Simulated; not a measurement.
# Mn4Ir4, r2SCAN: a self-consistent calculation at fixed positions

Program: an electronic-structure code (development build), plane waves with its own PAW datasets. The cell is strained, with displaced atoms. It was generated, and needn't be a real material.

## Input

Lengths are in Å, energies in eV and positions fractional. Keys for the starting density, mixing and convergence are left out.

```yaml
crystal:
  lattice:
    - [3.979464, 0.00576, 0.146799]
    - [0.144487, 3.701302, 3.657521]
    - [0.132966, -3.696948, 3.652914]
  atoms:
    - { symbol: Mn, position: [0.029559, 0.509438, 0.995538] }
    - { symbol: Mn, position: [0.99989, 0.990332, 0.503134] }
    - { symbol: Mn, position: [0.509518, 0.232571, 0.244806] }
    - { symbol: Mn, position: [0.51631, 0.748123, 0.752987] }
    - { symbol: Ir, position: [0.998762, 0.991974, 0.988304] }
    - { symbol: Ir, position: [0.00734, 0.502027, 0.510257] }
    - { symbol: Ir, position: [0.495169, 0.770578, 0.247077] }
    - { symbol: Ir, position: [0.48402, 0.248055, 0.758497] }
kpoints:
  mp_grid: { grid: [5, 4, 4], shift: [0.0, 0.0, 0.5] }
magnetization:
  spin_polarized: false
scf:
  occupations: { method: fermi_dirac }
  lower_state_search: "off"
hamiltonian:
  pseudopotentials: { kind: paw }
  xc: r2scan
basis:
  ecutwfc: 500
```

## Result

- Free energy: -63408.6144 eV per cell, -7926.0768 eV per atom (its zero depends on the PAW datasets)
- Energy extrapolated to zero smearing: -63408.4211 eV per cell
- Valence electrons: 128
- k-points at the start of the run: 40
- Spin: not polarised

Electrons near each atom are the smooth valence density's integral over a sphere (radii in Å: Mn 1.40, Ir 1.40). The spheres may overlap, only waves up to 11 Å⁻¹ are summed, and the values aren't ionic charges.

| Atom | Electrons |
|---|---|
| Mn 1 | 14.87 |
| Mn 2 | 14.88 |
| Mn 3 | 14.84 |
| Mn 4 | 14.92 |
| Ir 5 | 16.25 |
| Ir 6 | 16.12 |
| Ir 7 | 16.19 |
| Ir 8 | 16.20 |

Long-wave Fourier components of the smooth valence density, as its integral over the cell times exp(-iG·r), in electrons:

| h k l | d, Å | Re | Im |
|---|---|---|---|
| 0 1 0 | 5.197 | 3.24 | 2.43 |
| 0 0 1 | 5.192 | 1.66 | 2.56 |
| 1 0 0 | 3.971 | -0.07 | -2.36 |
| 0 1 -1 | 3.699 | 0.19 | 2.65 |
| 0 1 1 | 3.648 | 0.42 | -2.93 |
| 1 1 0 | 3.243 | -3.50 | 4.60 |
| 1 0 1 | 3.235 | -1.16 | 0.61 |
| 1 0 -1 | 3.079 | -1.81 | -3.44 |
| 1 -1 0 | 3.074 | -1.25 | 0.60 |
| 1 1 1 | 2.792 | 0.04 | 1.75 |
| 1 1 -1 | 2.711 | -2.94 | 2.73 |
| 1 -1 1 | 2.703 | -3.15 | 5.67 |
| 0 2 0 | 2.599 | 0.33 | 0.35 |
| 0 0 2 | 2.596 | -0.10 | 0.65 |

This state isn't known to be the ground state.
